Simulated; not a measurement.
# Pt2H6SnO6, r2SCAN: a self-consistent calculation at fixed positions

Program: an electronic-structure code (development build), plane waves with its own PAW datasets. The cell is a known structure type with other elements put in, at an estimated volume. It was generated, and needn't be a real material.

## Input

Lengths are in Å, energies in eV and positions fractional. Keys for the starting density, mixing and convergence are left out.

```yaml
crystal:
  lattice:
    - [2.929495, 1.691349, 4.657193]
    - [-2.929495, 1.691349, 4.657193]
    - [0.0, -3.382688, 4.657193]
  atoms:
    - { symbol: Pt, position: [0.3322, 0.3322, 0.3322] }
    - { symbol: Pt, position: [0.6678, 0.6678, 0.6678] }
    - { symbol: H, position: [0.410708, 0.174656, 0.858802] }
    - { symbol: H, position: [0.858802, 0.410708, 0.174656] }
    - { symbol: H, position: [0.174656, 0.858802, 0.410708] }
    - { symbol: H, position: [0.589292, 0.825344, 0.141198] }
    - { symbol: H, position: [0.141198, 0.589292, 0.825344] }
    - { symbol: H, position: [0.825344, 0.141198, 0.589292] }
    - { symbol: Sn, position: [0.0, 0.0, 0.0] }
    - { symbol: O, position: [0.3692, 0.0837, 0.7886] }
    - { symbol: O, position: [0.7886, 0.3692, 0.0837] }
    - { symbol: O, position: [0.0837, 0.7886, 0.3692] }
    - { symbol: O, position: [0.6308, 0.9163, 0.2114] }
    - { symbol: O, position: [0.2114, 0.6308, 0.9163] }
    - { symbol: O, position: [0.9163, 0.2114, 0.6308] }
kpoints:
  mp_grid: { grid: [4, 4, 4], shift: [0.5, 0.5, 0.5] }
magnetization:
  spin_polarized: false
scf:
  occupations: { method: gaussian, width: 0.1093 }
  lower_state_search: "off"
hamiltonian:
  pseudopotentials: { kind: paw }
  xc: r2scan
basis:
  ecutwfc: 500
```

## Result

- Free energy: -34610.8123 eV per cell, -2307.3875 eV per atom (its zero depends on the PAW datasets)
- Energy extrapolated to zero smearing: -34610.7582 eV per cell
- Valence electrons: 92
- k-points at the start of the run: 12
- Spin: not polarised

Electrons near each atom are the smooth valence density's integral over a sphere (radii in Å: Pt 1.40, H 0.66, Sn 1.40, O 0.95). The spheres may overlap, only waves up to 11 Å⁻¹ are summed, and the values aren't ionic charges.

| Atom | Electrons |
|---|---|
| Pt 1 | 16.72 |
| Pt 2 | 16.72 |
| H 3 | 1.08 |
| H 4 | 1.08 |
| H 5 | 1.08 |
| H 6 | 1.08 |
| H 7 | 1.08 |
| H 8 | 1.08 |
| Sn 9 | 12.81 |
| O 10 | 5.89 |
| O 11 | 5.89 |
| O 12 | 5.89 |
| O 13 | 5.89 |
| O 14 | 5.89 |
| O 15 | 5.89 |

Long-wave Fourier components of the smooth valence density, as its integral over the cell times exp(-iG·r), in electrons:

| h k l | d, Å | Re | Im |
|---|---|---|---|
| 0 0 1 | 4.769 | 1.21 | 0.00 |
| 1 0 0 | 4.769 | 1.21 | 0.00 |
| 0 1 0 | 4.769 | 1.21 | 0.00 |
| 1 1 1 | 4.657 | 37.1 | 0.00 |
| 1 0 1 | 4.105 | -1.08 | 0.00 |
| 0 1 1 | 4.105 | -1.08 | 0.00 |
| 1 1 0 | 4.105 | -1.08 | 0.00 |
| 0 1 -1 | 2.929 | 16.0 | 0.00 |
| 1 0 -1 | 2.929 | 16.0 | 0.00 |
| 1 -1 0 | 2.929 | 16.0 | 0.00 |
| 1 1 2 | 2.877 | -4.78 | 0.00 |
| 2 1 1 | 2.877 | -4.78 | 0.00 |
| 1 2 1 | 2.877 | -4.78 | 0.00 |
| 1 1 -1 | 2.496 | -7.00 | 0.00 |

This state isn't known to be the ground state.
